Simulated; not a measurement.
# HBSrGa, revPBE: a self-consistent calculation at fixed positions

Program: an electronic-structure code (development build), plane waves with its own PAW datasets. The cell is a known structure type with other elements put in, at an estimated volume. It was generated, and needn't be a real material.

## Input

Lengths are in Å, energies in eV and positions fractional. Keys for the starting density, mixing and convergence are left out.

```yaml
crystal:
  lattice:
    - [2.028914, 3.514182, 0.0]
    - [-2.028914, 3.514182, 0.0]
    - [0.0, 0.0, 4.793455]
  atoms:
    - { symbol: H, position: [0.6667, 0.6666, 0.9067] }
    - { symbol: B, position: [0.3333, 0.3334, 0.4352] }
    - { symbol: Sr, position: [0.0, 0.0, 0.0] }
    - { symbol: Ga, position: [0.6667, 0.6666, 0.5567] }
kpoints:
  mp_grid: { grid: [5, 5, 4], shift: [0.0, 0.0, 0.5] }
magnetization:
  spin_polarized: false
scf:
  occupations: { method: fermi_dirac, width: 0.0268 }
  lower_state_search: "off"
hamiltonian:
  pseudopotentials: { kind: paw }
  xc: revpbe
basis:
  ecutwfc: 420
```

## Result

- Free energy: -7508.1132 eV per cell, -1877.0283 eV per atom (its zero depends on the PAW datasets)
- Energy extrapolated to zero smearing: -7508.1057 eV per cell
- Valence electrons: 27
- k-points at the start of the run: 30
- Spin: not polarised

Electrons near each atom are the smooth valence density's integral over a sphere (radii in Å: H 0.66, B 1.15, Sr 1.40, Ga 1.40). The spheres may overlap, only waves up to 11 Å⁻¹ are summed, and the values aren't ionic charges.

| Atom | Electrons |
|---|---|
| H 1 | 0.71 |
| B 2 | 2.36 |
| Sr 3 | 8.08 |
| Ga 4 | 12.07 |

Long-wave Fourier components of the smooth valence density, as its integral over the cell times exp(-iG·r), in electrons:

| h k l | d, Å | Re | Im |
|---|---|---|---|
| 0 0 1 | 4.793 | -4.68 | 3.39 |
| 0 1 0 | 3.514 | -0.70 | 7.67 |
| 1 0 0 | 3.514 | -0.70 | 7.67 |
| 1 1 0 | 3.514 | -0.70 | -7.67 |
| 0 1 1 | 2.834 | 5.24 | -7.16 |
| 0 1 -1 | 2.834 | 12.1 | -4.20 |
| 1 0 1 | 2.834 | 5.24 | -7.16 |
| 1 0 -1 | 2.834 | 12.1 | -4.20 |
| 1 1 1 | 2.834 | 12.1 | 4.20 |
| 1 1 -1 | 2.834 | 5.24 | 7.16 |
| 0 0 2 | 2.397 | 10.1 | -4.03 |
| 1 -1 0 | 2.029 | 10.3 | 0.00 |
| 1 2 0 | 2.029 | 10.3 | 0.00 |
| 2 1 0 | 2.029 | 10.3 | 0.00 |

This state isn't known to be the ground state.
